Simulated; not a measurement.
# FeF6Rb2K, r2SCAN: a self-consistent calculation at fixed positions

Program: an electronic-structure code (development build), plane waves with its own PAW datasets. The cell is strained, with displaced atoms. It was generated, and needn't be a real material.

## Input

Lengths are in Å, energies in eV and positions fractional. Keys for the starting density, mixing and convergence are left out.

```yaml
crystal:
  lattice:
    - [0.073853, 4.517018, 4.538667]
    - [4.480683, 0.063794, 4.548725]
    - [4.529504, 4.575898, 0.014973]
  atoms:
    - { symbol: Fe, position: [0.00274, 0.984338, 0.014394] }
    - { symbol: F, position: [0.756557, 0.198022, 0.207774] }
    - { symbol: F, position: [0.238489, 0.783523, 0.205612] }
    - { symbol: F, position: [0.231972, 0.762821, 0.794925] }
    - { symbol: F, position: [0.745836, 0.231993, 0.783372] }
    - { symbol: F, position: [0.202043, 0.18802, 0.80964] }
    - { symbol: F, position: [0.786488, 0.776147, 0.23791] }
    - { symbol: Rb, position: [0.241408, 0.232169, 0.277071] }
    - { symbol: Rb, position: [0.727805, 0.737027, 0.762511] }
    - { symbol: K, position: [0.498772, 0.487289, 0.503353] }
kpoints:
  mp_grid: { grid: [4, 4, 4], shift: [0.0, 0.5, 0.0] }
magnetization:
  spin_polarized: false
scf:
  occupations: { method: fermi_dirac }
  lower_state_search: "off"
hamiltonian:
  pseudopotentials: { kind: paw }
  xc: r2scan
basis:
  ecutwfc: 500
```

## Result

- Free energy: -17452.0458 eV per cell, -1745.2046 eV per atom (its zero depends on the PAW datasets)
- Energy extrapolated to zero smearing: -17451.9158 eV per cell
- Valence electrons: 85
- k-points at the start of the run: 32
- Spin: not polarised

Electrons near each atom are the smooth valence density's integral over a sphere (radii in Å: Fe 1.40, F 0.96, Rb 1.40, K 1.40). The spheres may overlap, only waves up to 11 Å⁻¹ are summed, and the values aren't ionic charges.

| Atom | Electrons |
|---|---|
| Fe 1 | 16.38 |
| F 2 | 6.74 |
| F 3 | 6.71 |
| F 4 | 6.71 |
| F 5 | 6.69 |
| F 6 | 6.74 |
| F 7 | 6.72 |
| Rb 8 | 7.43 |
| Rb 9 | 7.44 |
| K 10 | 7.91 |

Long-wave Fourier components of the smooth valence density, as its integral over the cell times exp(-iG·r), in electrons:

| h k l | d, Å | Re | Im |
|---|---|---|---|
| 1 1 1 | 5.262 | 18.3 | 0.39 |
| 0 0 1 | 5.239 | 15.7 | -1.32 |
| 0 1 0 | 5.163 | 15.2 | 1.44 |
| 1 0 0 | 5.147 | 10.9 | -0.13 |
| 1 1 0 | 4.536 | 22.4 | -0.29 |
| 1 0 1 | 4.513 | 20.6 | -3.33 |
| 0 1 1 | 4.467 | 22.0 | -1.13 |
| 1 1 2 | 3.219 | 17.5 | -5.14 |
| 2 1 1 | 3.201 | 15.5 | 2.29 |
| 0 1 -1 | 3.198 | 16.6 | 4.46 |
| 1 2 1 | 3.192 | 18.6 | -0.46 |
| 1 0 -1 | 3.174 | 16.1 | 0.79 |
| 1 -1 0 | 3.132 | 14.8 | -2.72 |
| 2 1 2 | 2.743 | 10.4 | -1.41 |

This state isn't known to be the ground state.
